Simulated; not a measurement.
# Pr3Ca3Si3, revPBE: a self-consistent calculation at fixed positions

Program: an electronic-structure code (development build), plane waves with its own PAW datasets. The cell is a known structure type with other elements put in, at an estimated volume. It was generated, and needn't be a real material.

## Input

Lengths are in Å, energies in eV and positions fractional. Keys for the starting density, mixing and convergence are left out.

```yaml
crystal:
  lattice:
    - [3.885846, 6.730478, 0.0]
    - [-3.885846, 6.730478, 0.0]
    - [0.0, 0.0, 4.708321]
  atoms:
    - { symbol: Pr, position: [0.4232, 0.5768, 0.0] }
    - { symbol: Pr, position: [0.5768, 0.0, 0.0] }
    - { symbol: Pr, position: [0.0, 0.4232, 0.0] }
    - { symbol: Ca, position: [0.0, 0.0, 0.0] }
    - { symbol: Ca, position: [0.3333, 0.3334, 0.5] }
    - { symbol: Ca, position: [0.6667, 0.6666, 0.5] }
    - { symbol: Si, position: [0.7567, 0.2433, 0.5] }
    - { symbol: Si, position: [0.2433, 0.0, 0.5] }
    - { symbol: Si, position: [0.0, 0.7567, 0.5] }
kpoints:
  mp_grid: { grid: [3, 3, 4], shift: [0.0, 0.0, 0.5] }
magnetization:
  spin_polarized: false
scf:
  occupations: { method: fermi_dirac }
  lower_state_search: "off"
hamiltonian:
  pseudopotentials: { kind: paw }
  xc: revpbe
basis:
  ecutwfc: 420
```

## Result

- Free energy: -28196.7379 eV per cell, -3132.9709 eV per atom (its zero depends on the PAW datasets)
- Energy extrapolated to zero smearing: -28195.9624 eV per cell
- Valence electrons: 81
- k-points at the start of the run: 8
- Spin: not polarised

Electrons near each atom are the smooth valence density's integral over a sphere (radii in Å: Pr 1.40, Ca 1.40, Si 1.40). The spheres may overlap, only waves up to 11 Å⁻¹ are summed, and the values aren't ionic charges.

| Atom | Electrons |
|---|---|
| Pr 1 | 10.42 |
| Pr 2 | 10.42 |
| Pr 3 | 10.42 |
| Ca 4 | 8.57 |
| Ca 5 | 8.62 |
| Ca 6 | 8.62 |
| Si 7 | 3.01 |
| Si 8 | 3.01 |
| Si 9 | 3.01 |

Long-wave Fourier components of the smooth valence density, as its integral over the cell times exp(-iG·r), in electrons:

| h k l | d, Å | Re | Im |
|---|---|---|---|
| 0 1 0 | 6.731 | -4.87 | 0.00 |
| 1 0 0 | 6.731 | -4.86 | 0.00 |
| 1 1 0 | 6.731 | -4.86 | 0.00 |
| 0 0 1 | 4.708 | 11.6 | 0.00 |
| 1 2 0 | 3.886 | 9.52 | 9.36 |
| 1 -1 0 | 3.886 | 9.52 | 9.36 |
| 2 1 0 | 3.886 | 9.52 | -9.36 |
| 0 1 1 | 3.858 | 5.58 | 0.00 |
| 0 1 -1 | 3.858 | 5.58 | 0.00 |
| 1 0 1 | 3.858 | 5.57 | 0.00 |
| 1 0 -1 | 3.858 | 5.57 | 0.00 |
| 1 1 1 | 3.858 | 5.57 | 0.00 |
| 1 1 -1 | 3.858 | 5.57 | 0.00 |
| 0 2 0 | 3.365 | 12.3 | 0.00 |

This state isn't known to be the ground state.
